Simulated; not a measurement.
# Cu4Rb4O4, PBE +U: a self-consistent calculation at fixed positions

Program: an electronic-structure code (development build), plane waves with its own PAW datasets. The cell matches entry 1536955 of the Crystallography Open Database, at 1.008 times its volume per atom.

## Input

Lengths are in Å, energies in eV and positions fractional. Keys for the starting density, mixing and convergence are left out.

```yaml
crystal:
  lattice:
    - [-4.78276725, 4.78276725, 2.91347272]
    - [4.78276725, -4.78276725, 2.91347272]
    - [4.78276725, 4.78276725, -2.91347272]
  atoms:
    - { symbol: Cu, position: [0.1354, 0.1354, 0.2708] }
    - { symbol: Cu, position: [0.1354, 0.8646, 0.0] }
    - { symbol: Cu, position: [0.8646, 0.8646, 0.7292] }
    - { symbol: Cu, position: [0.8646, 0.1354, 0.0] }
    - { symbol: Rb, position: [0.1923, 0.5, 0.6923] }
    - { symbol: Rb, position: [0.5, 0.8077, 0.3077] }
    - { symbol: Rb, position: [0.8077, 0.5, 0.3077] }
    - { symbol: Rb, position: [0.5, 0.1923, 0.6923] }
    - { symbol: O, position: [0.0, 0.2697, 0.2697] }
    - { symbol: O, position: [0.2697, 0.0, 0.2697] }
    - { symbol: O, position: [0.0, 0.7303, 0.7303] }
    - { symbol: O, position: [0.7303, 0.0, 0.7303] }
kpoints:
  mp_grid: { grid: [4, 4, 3], shift: [0.5, 0.5, 0.5] }
magnetization:
  spin_polarized: false
scf:
  occupations: { method: cold, width: 0.2354 }
hamiltonian:
  pseudopotentials: { kind: paw }
  xc: pbe
  hubbard:
    projectors: all-electron-ortho-atomic
    sites: [{ species: Cu, l: d, u: 7.46, j: 0.88 }]
basis:
  ecutwfc: 420
```

## Result

- Free energy: -41837.7444 eV per cell, -3486.4787 eV per atom (its zero depends on the PAW datasets)
- Energy extrapolated to zero smearing: -41837.7444 eV per cell
- Valence electrons: 136
- k-points at the start of the run: 16
- Spin: not polarised

Electrons near each atom are the smooth valence density's integral over a sphere (radii in Å: Cu 1.40, Rb 1.40, O 0.95). The spheres may overlap, only waves up to 11 Å⁻¹ are summed, and the values aren't ionic charges.

| Atom | Electrons |
|---|---|
| Cu 1 | 19.21 |
| Cu 2 | 19.21 |
| Cu 3 | 19.21 |
| Cu 4 | 19.21 |
| Rb 5 | 7.46 |
| Rb 6 | 7.46 |
| Rb 7 | 7.46 |
| Rb 8 | 7.46 |
| O 9 | 5.65 |
| O 10 | 5.65 |
| O 11 | 5.65 |
| O 12 | 5.65 |

Eigenvalues of the Hubbard occupation matrices (for one spin):

- Cu 1 3d: 0.89 1.00 1.00 1.00 1.00
- Cu 2 3d: 0.89 1.00 1.00 1.00 1.00
- Cu 3 3d: 0.89 1.00 1.00 1.00 1.00
- Cu 4 3d: 0.89 1.00 1.00 1.00 1.00

Long-wave Fourier components of the smooth valence density, as the integral over the cell of the density times exp(-iG·r), in electrons:

| h k l | d, Å | Re | Im |
|---|---|---|---|
| 0 0 1 | 6.764 | 17.6 | 0.00 |
| 1 -1 0 | 6.764 | 17.6 | 0.00 |
| 0 1 0 | 4.976 | 46.5 | 0.00 |
| 0 1 -1 | 4.976 | 46.5 | 0.00 |
| 1 0 0 | 4.976 | 46.5 | 0.00 |
| 1 0 -1 | 4.976 | 46.5 | 0.00 |
| 1 -1 1 | 4.783 | -5.37 | 0.00 |
| 1 -1 -1 | 4.783 | -5.37 | 0.00 |
| 0 1 1 | 3.448 | -5.19 | 0.00 |
| 0 1 -2 | 3.448 | -5.19 | 0.00 |
| 1 0 1 | 3.448 | -5.19 | 0.00 |
| 1 0 -2 | 3.448 | -5.19 | 0.00 |
| 1 -2 0 | 3.448 | -5.19 | 0.00 |
| 1 -2 1 | 3.448 | -5.19 | 0.00 |

This state isn't known to be the ground state.
